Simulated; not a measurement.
# In2LiNi, PBE +U with spin-orbit coupling: a self-consistent calculation at fixed positions

Program: an electronic-structure code (development build), plane waves with its own PAW datasets. The cell is a known structure type with other elements put in, then strained and with its atoms displaced. It was generated, and needn't be a real material.

## Input

Lengths are in Å, energies in eV and positions fractional. Keys for the starting density, mixing and convergence are left out.

```yaml
crystal:
  lattice:
    - [0.071451, 3.207292, 3.16634]
    - [3.195271, 0.05755, 3.180241]
    - [3.175735, 3.201657, 0.077085]
  atoms:
    - { symbol: In, position: [0.261267, 0.254354, 0.242946] }
    - { symbol: In, position: [0.723154, 0.73925, 0.758753] }
    - { symbol: Li, position: [0.967513, 0.077781, 0.970329] }
    - { symbol: Ni, position: [0.503339, 0.505131, 0.503801], spin: 2, spin_axis: [0.70412, 0.70987, 0.01709] }
kpoints:
  mp_grid: { grid: [5, 5, 5], shift: [0.5, 0.5, 0.5] }
magnetization:
  noncollinear: true
  spin_orbit: true
scf:
  occupations: { method: fermi_dirac, width: 0.1383 }
hamiltonian:
  pseudopotentials: { kind: paw_fr }
  xc: pbe
  hubbard:
    projectors: all-electron-ortho-atomic
    sites: [{ species: Ni, l: d, u_eff: 2.56 }]
basis:
  ecutwfc: 420
```

## Result

- Free energy: -17243.7529 eV per cell, -4310.9382 eV per atom (its zero depends on the PAW datasets)
- Energy extrapolated to zero smearing: -17243.7212 eV per cell
- Valence electrons: 47
- k-points at the start of the run: 125
- Spin: spinor wavefunctions, with every site's spin moment under 0.01 μB

Electrons near each atom are the smooth valence density's integral over a sphere (radii in Å: In 1.40, Li 1.40, Ni 1.38). The spheres may overlap, only waves up to 11 Å⁻¹ are summed, and the values aren't ionic charges.

| Atom | Electrons |
|---|---|
| In 1 | 11.61 |
| In 2 | 11.60 |
| Li 3 | 3.11 |
| Ni 4 | 17.69 |

Eigenvalues of the Hubbard occupation matrices (spin and orbital together):

- Ni 4 3d: 0.87 0.87 0.88 0.88 0.89 0.89 0.94 0.94 0.94 0.94

Long-wave Fourier components of the smooth valence density, as its integral over the cell times exp(-iG·r), in electrons:

| h k l | d, Å | Re | Im |
|---|---|---|---|
| 1 1 1 | 3.720 | -10.7 | 1.08 |
| 0 1 0 | 3.632 | -13.9 | -0.55 |
| 1 0 0 | 3.610 | -14.9 | 0.65 |
| 0 0 1 | 3.601 | -11.9 | 0.75 |
| 1 0 1 | 3.175 | 0.02 | -0.56 |
| 0 1 1 | 3.148 | 0.07 | -1.61 |
| 1 1 0 | 3.133 | 0.36 | -2.37 |
| 1 1 2 | 2.254 | 24.0 | -0.38 |
| 1 2 1 | 2.253 | 23.6 | -1.21 |
| 2 1 1 | 2.252 | 23.7 | 0.25 |
| 1 -1 0 | 2.218 | 23.4 | 1.42 |
| 0 1 -1 | 2.208 | 23.3 | -0.79 |
| 1 0 -1 | 2.190 | 23.3 | 0.63 |
| 2 1 2 | 1.935 | -10.4 | 1.49 |

This state isn't known to be the ground state.
